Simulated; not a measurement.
# F2S2Ce2, r2SCAN with spin-orbit coupling: a self-consistent calculation at fixed positions

Program: an electronic-structure code (development build), plane waves with its own PAW datasets. The cell matches entry 1525884 of the Crystallography Open Database, at 0.977 times its volume per atom.

## Input

Lengths are in Å, energies in eV and positions fractional. Keys for the starting density, mixing and convergence are left out.

```yaml
crystal:
  lattice:
    - [3.960899, 0.0, 0.0]
    - [0.0, 3.960899, 0.0]
    - [0.0, 0.0, 6.893693]
  atoms:
    - { symbol: F, position: [0.75, 0.25, 0.0] }
    - { symbol: F, position: [0.25, 0.75, 0.0] }
    - { symbol: S, position: [0.25, 0.25, 0.648] }
    - { symbol: S, position: [0.75, 0.75, 0.352] }
    - { symbol: Ce, position: [0.25, 0.25, 0.2316], spin: 1, spin_axis: [-0.88717, -0.24982, -0.38796] }
    - { symbol: Ce, position: [0.75, 0.75, 0.7684], spin: 1, spin_axis: [-0.88717, -0.24982, -0.38796] }
kpoints:
  mp_grid: { grid: [5, 5, 3], shift: [0.0, 0.0, 0.0] }
magnetization:
  noncollinear: true
  spin_orbit: true
scf:
  occupations: { method: fermi_dirac }
hamiltonian:
  pseudopotentials: { kind: paw_fr }
  xc: r2scan
basis:
  ecutwfc: 500
```

## Result

- Free energy: -16594.9411 eV per cell, -2765.8235 eV per atom (its zero depends on the PAW datasets)
- Energy extrapolated to zero smearing: -16594.9238 eV per cell
- Valence electrons: 50
- k-points at the start of the run: 38
- Spin: spinor wavefunctions
- Total spin moment of the cell: about (-1.7, -0.5, -0.8) μB

Electrons near each atom are the smooth valence density's integral over a sphere (radii in Å: F 0.96, S 1.32, Ce 1.40). The spheres may overlap, only waves up to 11 Å⁻¹ are summed, and the values aren't ionic charges. The spin moments are the program's own, under a smooth weight round each atom that overlaps its neighbours', so an atom can show some of a neighbour's spin and they needn't add up to the total.

| Atom | Electrons | Spin moment (x, y, z), μB |
|---|---|---|
| F 1 | 6.76 | -0.01, 0.00, -0.01 |
| F 2 | 6.76 | -0.01, 0.00, -0.01 |
| S 3 | 5.47 | 0.01, 0.00, 0.01 |
| S 4 | 5.47 | 0.01, 0.00, 0.01 |
| Ce 5 | 9.23 | -0.80, -0.22, -0.35 |
| Ce 6 | 9.23 | -0.80, -0.22, -0.35 |

Long-wave Fourier components of the smooth valence density, as its integral over the cell times exp(-iG·r), in electrons:

| h k l | d, Å | Re | Im |
|---|---|---|---|
| 0 0 1 | 6.894 | 9.32 | 0.00 |
| 0 0 2 | 3.447 | -1.22 | 0.00 |
| 0 1 1 | 3.434 | -5.77 | 0.00 |
| 0 1 -1 | 3.434 | 5.77 | 0.00 |
| 1 0 1 | 3.434 | -5.77 | 0.00 |
| 1 0 -1 | 3.434 | 5.77 | 0.00 |
| 1 1 0 | 2.801 | -2.32 | 0.00 |
| 1 -1 0 | 2.801 | 2.30 | 0.00 |
| 0 1 2 | 2.600 | -5.45 | 0.00 |
| 0 1 -2 | 2.600 | 5.45 | 0.00 |
| 1 0 2 | 2.600 | -5.45 | 0.00 |
| 1 0 -2 | 2.600 | 5.45 | 0.00 |
| 1 1 1 | 2.595 | 11.7 | 0.00 |
| 1 1 -1 | 2.595 | 11.7 | 0.00 |

This state isn't known to be the ground state. An open f shell has many self-consistent states, and a run often ends in a higher one.
